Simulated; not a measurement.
# Si2CeCo2, a composed functional +U: a self-consistent calculation at fixed positions

Program: an electronic-structure code (development build), plane waves with its own PAW datasets. The cell is a known structure type with other elements put in, then strained and with its atoms displaced. It was generated, and needn't be a real material.

## Input

Lengths are in Å, energies in eV and positions fractional. Keys for the starting density, mixing and convergence are left out.

```yaml
crystal:
  lattice:
    - [0.045947, 4.043421, -0.061078]
    - [4.04369, 0.045947, -0.032109]
    - [2.084995, 2.121109, -5.079019]
  atoms:
    - { symbol: Si, position: [0.328437, 0.370482, 0.26642] }
    - { symbol: Si, position: [0.646989, 0.581638, 0.765472] }
    - { symbol: Ce, position: [0.038064, 0.9502, 0.004847] }
    - { symbol: Co, position: [0.763652, 0.191453, 0.540328] }
    - { symbol: Co, position: [0.274442, 0.797732, 0.495388] }
kpoints:
  mp_grid: { grid: [5, 5, 4], shift: [0.5, 0.5, 0.0] }
magnetization:
  spin_polarized: false
scf:
  occupations: { method: fermi_dirac }
hamiltonian:
  pseudopotentials: { kind: paw }
  xc: { exchange: { slater: 0.32, pbe: 0.68 }, correlation: lyp }
  hubbard:
    projectors: all-electron-ortho-atomic
    sites:
      - { species: Ce, l: f, u_eff: 4.88 }
      - { species: Co, l: d, u_eff: 4.68 }
basis:
  ecutwfc: 420
```

## Result

- Free energy: -17925.7656 eV per cell, -3585.1531 eV per atom (its zero depends on the PAW datasets)
- Energy extrapolated to zero smearing: -17925.6930 eV per cell
- Valence electrons: 54
- k-points at the start of the run: 51
- Spin: not polarised

Electrons near each atom are the smooth valence density's integral over a sphere (radii in Å: Si 1.40, Ce 1.40, Co 1.39). The spheres may overlap, only waves up to 11 Å⁻¹ are summed, and the values aren't ionic charges.

| Atom | Electrons |
|---|---|
| Si 1 | 3.77 |
| Si 2 | 3.60 |
| Ce 3 | 9.29 |
| Co 4 | 17.03 |
| Co 5 | 16.95 |

Eigenvalues of the Hubbard occupation matrices (for one spin):

- Ce 3 4f: 0.01 0.01 0.01 0.02 0.02 0.02 0.33
- Co 4 3d: 0.63 0.79 0.84 0.88 0.91
- Co 5 3d: 0.60 0.80 0.86 0.88 0.91

Long-wave Fourier components of the smooth valence density, as its integral over the cell times exp(-iG·r), in electrons:

| h k l | d, Å | Re | Im |
|---|---|---|---|
| 0 0 1 | 5.030 | -21.7 | 3.12 |
| 1 0 1 | 3.790 | 0.02 | -0.95 |
| 0 1 1 | 3.771 | -1.59 | 2.10 |
| 0 1 0 | 3.731 | 12.3 | 1.81 |
| 1 0 0 | 3.712 | 3.13 | -1.52 |
| 1 1 1 | 2.891 | -17.7 | 5.26 |
| 1 -1 0 | 2.827 | -18.2 | 1.42 |
| 1 0 2 | 2.620 | 9.43 | -3.06 |
| 0 1 2 | 2.601 | 5.50 | 0.57 |
| 0 1 -1 | 2.562 | -6.73 | -0.23 |
| 1 0 -1 | 2.543 | 8.12 | -0.51 |
| 1 1 2 | 2.542 | 25.2 | -7.00 |
| 0 0 2 | 2.515 | 23.2 | -4.81 |
| 1 -1 1 | 2.475 | 22.5 | -7.00 |

This state isn't known to be the ground state.
